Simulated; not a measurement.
# Sb2Be2Na2InTe, a composed functional: a self-consistent calculation at fixed positions

Program: an electronic-structure code (development build), plane waves with its own PAW datasets. The cell is a stack of two films. It was generated, and needn't be a real material.

## Input

Lengths are in Å, energies in eV and positions fractional. Keys for the starting density, mixing and convergence are left out.

```yaml
crystal:
  lattice:
    - [4.241653, -0.000846, 0.002963]
    - [-2.121559, 3.686313, -0.005547]
    - [0.009152, -0.014496, 13.093688]
  atoms:
    - { symbol: Sb, position: [0.584781, 0.100149, 0.25827] }
    - { symbol: Sb, position: [0.924159, 0.785516, 0.58315] }
    - { symbol: Be, position: [0.604419, 0.152699, 0.580453] }
    - { symbol: Be, position: [0.930061, 0.789677, 0.259986] }
    - { symbol: Na, position: [0.192565, 0.372947, 0.067878] }
    - { symbol: Na, position: [0.312273, 0.467913, 0.432262] }
    - { symbol: In, position: [0.577613, 0.238574, 0.898887] }
    - { symbol: Te, position: [0.220787, 0.609207, 0.761919] }
kpoints:
  mp_grid: { grid: [5, 5, 2], shift: [0.0, 0.5, 0.5] }
magnetization:
  spin_polarized: false
scf:
  occupations: { method: fermi_dirac }
  lower_state_search: "off"
hamiltonian:
  pseudopotentials: { kind: paw }
  xc: { exchange: rpbe, correlation: lyp }
basis:
  ecutwfc: 420
```

## Result

- Free energy: -28733.5812 eV per cell, -3591.6976 eV per atom (its zero depends on the PAW datasets)
- Energy extrapolated to zero smearing: -28733.5461 eV per cell
- Valence electrons: 81
- k-points at the start of the run: 25
- Spin: not polarised

Electrons near each atom are the smooth valence density's integral over a sphere (radii in Å: Sb 1.40, Be 1.31, Na 1.40, In 1.40, Te 1.40). The spheres may overlap, only waves up to 11 Å⁻¹ are summed, and the values aren't ionic charges.

| Atom | Electrons |
|---|---|
| Sb 1 | 13.28 |
| Sb 2 | 13.30 |
| Be 3 | 1.77 |
| Be 4 | 1.75 |
| Na 5 | 8.22 |
| Na 6 | 8.28 |
| In 7 | 11.43 |
| Te 8 | 14.13 |

Long-wave Fourier components of the smooth valence density, as its integral over the cell times exp(-iG·r), in electrons:

| h k l | d, Å | Re | Im |
|---|---|---|---|
| 0 0 1 | 13.094 | -3.83 | 7.40 |
| 0 0 2 | 6.547 | -7.02 | 1.85 |
| 0 0 3 | 4.365 | -4.12 | 7.95 |
| 0 1 0 | 3.686 | -8.45 | -4.34 |
| 1 -1 0 | 3.677 | -10.0 | 2.12 |
| 1 0 0 | 3.676 | -5.73 | -9.01 |
| 0 1 -1 | 3.550 | 13.1 | -7.43 |
| 0 1 1 | 3.546 | -15.3 | -27.6 |
| 1 -1 1 | 3.542 | -4.85 | 0.90 |
| 1 0 1 | 3.539 | -2.48 | 7.42 |
| 1 0 -1 | 3.539 | -13.8 | -12.1 |
| 1 -1 -1 | 3.538 | -14.5 | 3.31 |
| 0 0 4 | 3.273 | 6.32 | -9.49 |
| 0 1 -2 | 3.215 | -18.2 | -0.20 |

This state isn't known to be the ground state.
